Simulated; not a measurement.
# Re2F8O4Pr2, r2SCAN: a self-consistent calculation at fixed positions

Program: an electronic-structure code (development build), plane waves with its own PAW datasets. The cell is a known structure type with other elements put in, at an estimated volume. It was generated, and needn't be a real material.

## Input

Lengths are in Å, energies in eV and positions fractional. Keys for the starting density, mixing and convergence are left out.

```yaml
crystal:
  lattice:
    - [5.009256, 0.0, 0.0]
    - [0.0, 5.009256, 0.0]
    - [0.0, 0.0, 9.410238]
  atoms:
    - { symbol: Re, position: [0.0, 0.5, 0.77478] }
    - { symbol: Re, position: [0.5, 0.0, 0.22522] }
    - { symbol: F, position: [0.2239, 0.2761, 0.2565] }
    - { symbol: F, position: [0.2761, 0.7761, 0.7435] }
    - { symbol: F, position: [0.7761, 0.7239, 0.2565] }
    - { symbol: F, position: [0.7239, 0.2239, 0.7435] }
    - { symbol: F, position: [0.1851, 0.3149, 0.5975] }
    - { symbol: F, position: [0.3149, 0.8149, 0.4025] }
    - { symbol: F, position: [0.8149, 0.6851, 0.5975] }
    - { symbol: F, position: [0.6851, 0.1851, 0.4025] }
    - { symbol: O, position: [0.1926, 0.3074, 0.896] }
    - { symbol: O, position: [0.3074, 0.8074, 0.104] }
    - { symbol: O, position: [0.8074, 0.6926, 0.896] }
    - { symbol: O, position: [0.6926, 0.1926, 0.104] }
    - { symbol: Pr, position: [0.0, 0.5, 0.4148] }
    - { symbol: Pr, position: [0.5, 0.0, 0.5852] }
kpoints:
  mp_grid: { grid: [4, 4, 2], shift: [0.0, 0.0, 0.5] }
magnetization:
  spin_polarized: false
scf:
  occupations: { method: fermi_dirac }
  lower_state_search: standard
hamiltonian:
  pseudopotentials: { kind: paw }
  xc: r2scan
basis:
  ecutwfc: 500
```

## Result

- Free energy: -44411.9933 eV per cell, -2775.7496 eV per atom (its zero depends on the PAW datasets)
- Energy extrapolated to zero smearing: -44411.5068 eV per cell
- Valence electrons: 136
- k-points at the start of the run: 6
- Spin: not polarised

Electrons near each atom are the smooth valence density's integral over a sphere (radii in Å: Re 1.40, F 0.96, O 0.95, Pr 1.40). The spheres may overlap, only waves up to 11 Å⁻¹ are summed, and the values aren't ionic charges.

| Atom | Electrons |
|---|---|
| Re 1 | 14.65 |
| Re 2 | 14.65 |
| F 3 | 6.80 |
| F 4 | 6.80 |
| F 5 | 6.80 |
| F 6 | 6.80 |
| F 7 | 6.86 |
| F 8 | 6.86 |
| F 9 | 6.86 |
| F 10 | 6.86 |
| O 11 | 5.61 |
| O 12 | 5.61 |
| O 13 | 5.61 |
| O 14 | 5.61 |
| Pr 15 | 10.79 |
| Pr 16 | 10.79 |

Long-wave Fourier components of the smooth valence density, as its integral over the cell times exp(-iG·r), in electrons:

| h k l | d, Å | Re | Im |
|---|---|---|---|
| 0 0 1 | 9.410 | -20.1 | 0.00 |
| 0 0 2 | 4.705 | -23.8 | 0.00 |
| 0 1 1 | 4.422 | 0.00 | -18.9 |
| 0 1 -1 | 4.422 | 0.00 | 18.9 |
| 1 0 1 | 4.422 | 0.00 | 18.9 |
| 1 0 -1 | 4.422 | 0.00 | -18.9 |
| 1 1 0 | 3.542 | -39.4 | 0.00 |
| 1 -1 0 | 3.542 | -39.4 | 0.00 |
| 0 1 2 | 3.429 | 0.00 | -15.5 |
| 0 1 -2 | 3.429 | 0.00 | 15.5 |
| 1 0 2 | 3.429 | 0.00 | 15.5 |
| 1 0 -2 | 3.429 | 0.00 | -15.5 |
| 1 1 1 | 3.315 | 9.66 | 1.18 |
| 1 1 -1 | 3.315 | 9.66 | -1.18 |

This state isn't known to be the ground state.
